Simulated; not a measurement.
# Mo2Rb4O8, r2SCAN: a self-consistent calculation at fixed positions

Program: an electronic-structure code (development build), plane waves with its own PAW datasets. The cell is strained, with displaced atoms. It was generated, and needn't be a real material.

## Input

Lengths are in Å, energies in eV and positions fractional. Keys for the starting density, mixing and convergence are left out.

```yaml
crystal:
  lattice:
    - [-0.004974, 6.352834, 0.048256]
    - [6.515517, -3.181516, -0.033512]
    - [3.457973, -0.057259, -7.189877]
  atoms:
    - { symbol: Mo, position: [0.156329, 0.343177, 0.766842] }
    - { symbol: Mo, position: [0.809988, 0.62728, 0.233758] }
    - { symbol: Rb, position: [0.501586, 0.039411, 0.74188] }
    - { symbol: Rb, position: [0.488686, 0.959805, 0.231086] }
    - { symbol: O, position: [0.317419, 0.63187, 0.658797] }
    - { symbol: O, position: [0.662029, 0.338308, 0.373557] }
    - { symbol: O, position: [0.101485, 0.171899, 0.621321] }
    - { symbol: O, position: [0.934209, 0.885417, 0.295779] }
    - { symbol: Rb, position: [0.851098, 0.708956, 0.669843] }
    - { symbol: Rb, position: [0.166702, 0.333123, 0.252374] }
    - { symbol: O, position: [0.429018, 0.290064, 0.944277] }
    - { symbol: O, position: [0.121003, 0.719813, 0.072262] }
    - { symbol: O, position: [0.626666, 0.703759, 0.077947] }
    - { symbol: O, position: [0.89906, 0.290918, 0.928135] }
kpoints:
  mp_grid: { grid: [3, 3, 3], shift: [0.0, 0.0, 0.0] }
magnetization:
  spin_polarized: false
scf:
  occupations: { method: tetrahedron }
  lower_state_search: "off"
hamiltonian:
  pseudopotentials: { kind: paw }
  xc: r2scan
basis:
  ecutwfc: 500
```

## Result

- Free energy: -27600.8013 eV per cell, -1971.4858 eV per atom (its zero depends on the PAW datasets)
- Valence electrons: 112
- k-points at the start of the run: 14
- Spin: not polarised

Electrons near each atom are the smooth valence density's integral over a sphere (radii in Å: Mo 1.40, Rb 1.40, O 0.95). The spheres may overlap, only waves up to 11 Å⁻¹ are summed, and the values aren't ionic charges.

| Atom | Electrons |
|---|---|
| Mo 1 | 13.34 |
| Mo 2 | 13.65 |
| Rb 3 | 7.47 |
| Rb 4 | 7.47 |
| O 5 | 5.78 |
| O 6 | 5.78 |
| O 7 | 5.60 |
| O 8 | 5.60 |
| Rb 9 | 7.48 |
| Rb 10 | 7.50 |
| O 11 | 5.43 |
| O 12 | 5.53 |
| O 13 | 5.68 |
| O 14 | 5.58 |

Long-wave Fourier components of the smooth valence density, as its integral over the cell times exp(-iG·r), in electrons:

| h k l | d, Å | Re | Im |
|---|---|---|---|
| 0 0 1 | 7.184 | 7.56 | -2.58 |
| 0 1 1 | 5.997 | 14.3 | 0.70 |
| 0 1 0 | 5.865 | -11.2 | -2.55 |
| 1 0 0 | 5.598 | 8.21 | -0.26 |
| 1 -1 0 | 5.574 | 8.75 | -0.38 |
| 1 -1 -1 | 4.964 | 13.8 | 3.07 |
| 1 0 1 | 4.901 | 16.1 | 0.06 |
| 1 0 -1 | 4.051 | -21.1 | -0.82 |
| 1 -1 1 | 3.998 | -20.4 | -2.17 |
| 0 1 2 | 3.913 | 24.0 | -2.88 |
| 0 1 -1 | 3.805 | -19.9 | 0.89 |
| 0 0 2 | 3.592 | -28.3 | -8.53 |
| 1 -2 -1 | 3.572 | -12.1 | -0.18 |
| 1 1 1 | 3.561 | -6.01 | -1.17 |

This state isn't known to be the ground state.
